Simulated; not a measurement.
# Ca4C6Li2H2, PBE: a self-consistent calculation at fixed positions

Program: an electronic-structure code (development build), plane waves with its own PAW datasets. The cell is strained, with displaced atoms. It was generated, and needn't be a real material.

## Input

Lengths are in Å, energies in eV and positions fractional. Keys for the starting density, mixing and convergence are left out.

```yaml
crystal:
  lattice:
    - [6.831292, -0.021786, -0.013325]
    - [-0.021786, 6.826113, -0.021856]
    - [-0.007327, -0.012017, 3.734944]
  atoms:
    - { symbol: Ca, position: [0.194031, 0.669995, 0.496065] }
    - { symbol: Ca, position: [0.324328, 0.147497, 0.477439] }
    - { symbol: Ca, position: [0.83268, 0.299514, 0.440303] }
    - { symbol: Ca, position: [0.693927, 0.835757, 0.475715] }
    - { symbol: C, position: [0.64102, 0.127116, 0.998941] }
    - { symbol: C, position: [0.871131, 0.642256, 0.997577] }
    - { symbol: C, position: [0.366325, 0.871542, 0.040815] }
    - { symbol: C, position: [0.147319, 0.35219, 0.034924] }
    - { symbol: C, position: [0.01399, 0.483352, 0.00729] }
    - { symbol: C, position: [0.519124, 0.019444, 0.990622] }
    - { symbol: Li, position: [0.03136, 0.988458, 0.036789] }
    - { symbol: Li, position: [0.51084, 0.490879, 0.019582] }
    - { symbol: H, position: [0.995056, 0.996915, 0.473845] }
    - { symbol: H, position: [0.507524, 0.494347, 0.492451] }
kpoints:
  mp_grid: { grid: [3, 3, 5], shift: [0.5, 0.5, 0.5] }
magnetization:
  spin_polarized: false
scf:
  occupations: { method: cold, width: 0.1046 }
  lower_state_search: "off"
hamiltonian:
  pseudopotentials: { kind: paw }
  xc: pbe
basis:
  ecutwfc: 420
```

## Result

- Free energy: -9214.7200 eV per cell, -658.1943 eV per atom (its zero depends on the PAW datasets)
- Energy extrapolated to zero smearing: -9214.7200 eV per cell
- Valence electrons: 72
- k-points at the start of the run: 23
- Spin: not polarised

Electrons near each atom are the smooth valence density's integral over a sphere (radii in Å: Ca 1.40, C 1.06, Li 1.40, H 0.66). The spheres may overlap, only waves up to 11 Å⁻¹ are summed, and the values aren't ionic charges.

| Atom | Electrons |
|---|---|
| Ca 1 | 8.56 |
| Ca 2 | 8.65 |
| Ca 3 | 8.60 |
| Ca 4 | 8.57 |
| C 5 | 4.74 |
| C 6 | 3.85 |
| C 7 | 3.93 |
| C 8 | 4.23 |
| C 9 | 4.57 |
| C 10 | 5.07 |
| Li 11 | 2.96 |
| Li 12 | 2.79 |
| H 13 | 0.68 |
| H 14 | 0.65 |

Long-wave Fourier components of the smooth valence density, as its integral over the cell times exp(-iG·r), in electrons:

| h k l | d, Å | Re | Im |
|---|---|---|---|
| 1 0 0 | 6.831 | 0.34 | -0.58 |
| 0 1 0 | 6.826 | 3.40 | -0.89 |
| 1 -1 0 | 4.844 | -12.0 | 1.45 |
| 1 1 0 | 4.813 | -10.7 | 0.75 |
| 0 0 1 | 3.735 | -6.15 | -6.87 |
| 2 0 0 | 3.416 | -7.82 | 0.38 |
| 0 2 0 | 3.413 | -4.20 | -1.67 |
| 0 1 -1 | 3.285 | 0.32 | -0.50 |
| 1 0 -1 | 3.283 | -0.98 | 1.23 |
| 1 0 1 | 3.272 | 0.51 | -0.56 |
| 0 1 1 | 3.268 | -3.39 | -1.37 |
| 2 -1 0 | 3.062 | -8.75 | 2.45 |
| 1 -2 0 | 3.061 | 6.93 | -3.71 |
| 2 1 0 | 3.047 | 5.73 | -1.41 |

This state isn't known to be the ground state.
